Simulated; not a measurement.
# Sn3Ca3As3, a composed functional: a self-consistent calculation at fixed positions

Program: an electronic-structure code (development build), plane waves with its own PAW datasets. The cell is a known structure type with other elements put in, then strained and with its atoms displaced. It was generated, and needn't be a real material.

## Input

Lengths are in Å, energies in eV and positions fractional. Keys for the starting density, mixing and convergence are left out.

```yaml
crystal:
  lattice:
    - [7.494106, -0.103158, 0.018774]
    - [-3.83639, 6.771711, 0.061577]
    - [0.011128, 0.04857, 4.533272]
  atoms:
    - { symbol: Sn, position: [0.229734, 0.991703, 0.976242] }
    - { symbol: Sn, position: [0.743293, 0.73629, 0.023115] }
    - { symbol: Sn, position: [0.986247, 0.229596, 0.982037] }
    - { symbol: Ca, position: [0.598602, 0.005632, 0.489261] }
    - { symbol: Ca, position: [0.407585, 0.409958, 0.51447] }
    - { symbol: Ca, position: [0.970248, 0.57137, 0.472326] }
    - { symbol: As, position: [0.310807, 0.646616, 0.954764] }
    - { symbol: As, position: [0.682384, 0.337104, 0.983704] }
    - { symbol: As, position: [0.012214, 0.015232, 0.496003] }
kpoints:
  mp_grid: { grid: [3, 3, 4], shift: [0.0, 0.5, 0.5] }
magnetization:
  spin_polarized: false
scf:
  occupations: { method: fermi_dirac }
  lower_state_search: "off"
hamiltonian:
  pseudopotentials: { kind: paw }
  xc: { exchange: rpbe, correlation: pbe }
basis:
  ecutwfc: 420
```

## Result

- Free energy: -38152.1258 eV per cell, -4239.1251 eV per atom (its zero depends on the PAW datasets)
- Energy extrapolated to zero smearing: -38152.0584 eV per cell
- Valence electrons: 117
- k-points at the start of the run: 18
- Spin: not polarised

Electrons near each atom are the smooth valence density's integral over a sphere (radii in Å: Sn 1.40, Ca 1.40, As 1.40). The spheres may overlap, only waves up to 11 Å⁻¹ are summed, and the values aren't ionic charges.

| Atom | Electrons |
|---|---|
| Sn 1 | 12.23 |
| Sn 2 | 12.23 |
| Sn 3 | 12.27 |
| Ca 4 | 8.39 |
| Ca 5 | 8.42 |
| Ca 6 | 8.42 |
| As 7 | 13.96 |
| As 8 | 14.04 |
| As 9 | 14.03 |

Long-wave Fourier components of the smooth valence density, as its integral over the cell times exp(-iG·r), in electrons:

| h k l | d, Å | Re | Im |
|---|---|---|---|
| 0 1 0 | 6.717 | 4.58 | -2.55 |
| 1 -1 0 | 6.620 | 7.18 | -0.04 |
| 1 0 0 | 6.469 | 10.4 | 1.74 |
| 0 0 1 | 4.532 | 21.9 | 4.60 |
| 1 -2 0 | 3.891 | 15.7 | -5.51 |
| 1 1 0 | 3.799 | 19.1 | -8.83 |
| 0 1 1 | 3.795 | -7.62 | 0.48 |
| 1 -1 -1 | 3.750 | -6.85 | 1.52 |
| 2 -1 0 | 3.746 | 16.6 | 1.81 |
| 1 0 1 | 3.738 | -0.01 | -1.39 |
| 1 -1 1 | 3.730 | -10.8 | -2.41 |
| 0 1 -1 | 3.720 | -10.8 | 2.62 |
| 1 0 -1 | 3.686 | -10.8 | 2.44 |
| 0 2 0 | 3.359 | 6.62 | -5.49 |

This state isn't known to be the ground state.
